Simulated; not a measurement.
# Re2Ag2O8, r2SCAN: a self-consistent calculation at fixed positions

Program: an electronic-structure code (development build), plane waves with its own PAW datasets. The cell matches entry 2008824 of the Crystallography Open Database, at 0.977 times its volume per atom.

## Input

Lengths are in Å, energies in eV and positions fractional. Keys for the starting density, mixing and convergence are left out.

```yaml
crystal:
  lattice:
    - [0.0, 5.330353, 0.0]
    - [5.330353, 0.0, 0.0]
    - [2.665177, 2.665177, -5.850451]
  atoms:
    - { symbol: Re, position: [0.375, 0.125, 0.75] }
    - { symbol: Re, position: [0.625, 0.875, 0.25] }
    - { symbol: Ag, position: [0.125, 0.375, 0.25] }
    - { symbol: Ag, position: [0.875, 0.625, 0.75] }
    - { symbol: O, position: [0.42408, 0.27248, 0.91624] }
    - { symbol: O, position: [0.77248, 0.65968, 0.41624] }
    - { symbol: O, position: [0.15968, 0.81128, 0.91624] }
    - { symbol: O, position: [0.31128, 0.92408, 0.41624] }
    - { symbol: O, position: [0.57592, 0.72752, 0.08376] }
    - { symbol: O, position: [0.22752, 0.34032, 0.58376] }
    - { symbol: O, position: [0.84032, 0.18872, 0.08376] }
    - { symbol: O, position: [0.68872, 0.07592, 0.58376] }
kpoints:
  mp_grid: { grid: [4, 4, 3], shift: [0.5, 0.5, 0.0] }
magnetization:
  spin_polarized: false
scf:
  occupations: { method: fermi_dirac }
  lower_state_search: "off"
hamiltonian:
  pseudopotentials: { kind: paw }
  xc: r2scan
basis:
  ecutwfc: 500
```

## Result

- Free energy: -41514.2698 eV per cell, -3459.5225 eV per atom (its zero depends on the PAW datasets)
- Energy extrapolated to zero smearing: -41514.2698 eV per cell
- Valence electrons: 116
- k-points at the start of the run: 24
- Spin: not polarised

Electrons near each atom are the smooth valence density's integral over a sphere (radii in Å: Re 1.40, Ag 1.40, O 0.95). The spheres may overlap, only waves up to 11 Å⁻¹ are summed, and the values aren't ionic charges.

| Atom | Electrons |
|---|---|
| Re 1 | 15.83 |
| Re 2 | 15.83 |
| Ag 3 | 17.77 |
| Ag 4 | 17.77 |
| O 5 | 5.80 |
| O 6 | 5.80 |
| O 7 | 5.80 |
| O 8 | 5.80 |
| O 9 | 5.80 |
| O 10 | 5.80 |
| O 11 | 5.80 |
| O 12 | 5.80 |

Long-wave Fourier components of the smooth valence density, as its integral over the cell times exp(-iG·r), in electrons:

| h k l | d, Å | Re | Im |
|---|---|---|---|
| 0 1 0 | 4.851 | -0.38 | 0.00 |
| 0 1 1 | 4.851 | -0.38 | 0.00 |
| 1 0 0 | 4.851 | 0.38 | 0.00 |
| 1 0 1 | 4.851 | -0.38 | 0.00 |
| 1 1 0 | 3.168 | -44.6 | 0.00 |
| 1 1 2 | 3.168 | 44.6 | 0.00 |
| 1 -1 1 | 3.168 | 44.6 | 0.00 |
| 1 -1 -1 | 3.168 | -44.6 | 0.00 |
| 0 1 2 | 3.148 | -0.48 | 0.00 |
| 0 1 -1 | 3.148 | -0.48 | 0.00 |
| 1 0 2 | 3.148 | 0.48 | 0.00 |
| 1 0 -1 | 3.148 | -0.48 | 0.00 |
| 0 0 2 | 2.925 | -23.2 | 0.00 |
| 0 2 1 | 2.665 | 19.9 | 0.00 |

This state isn't known to be the ground state.
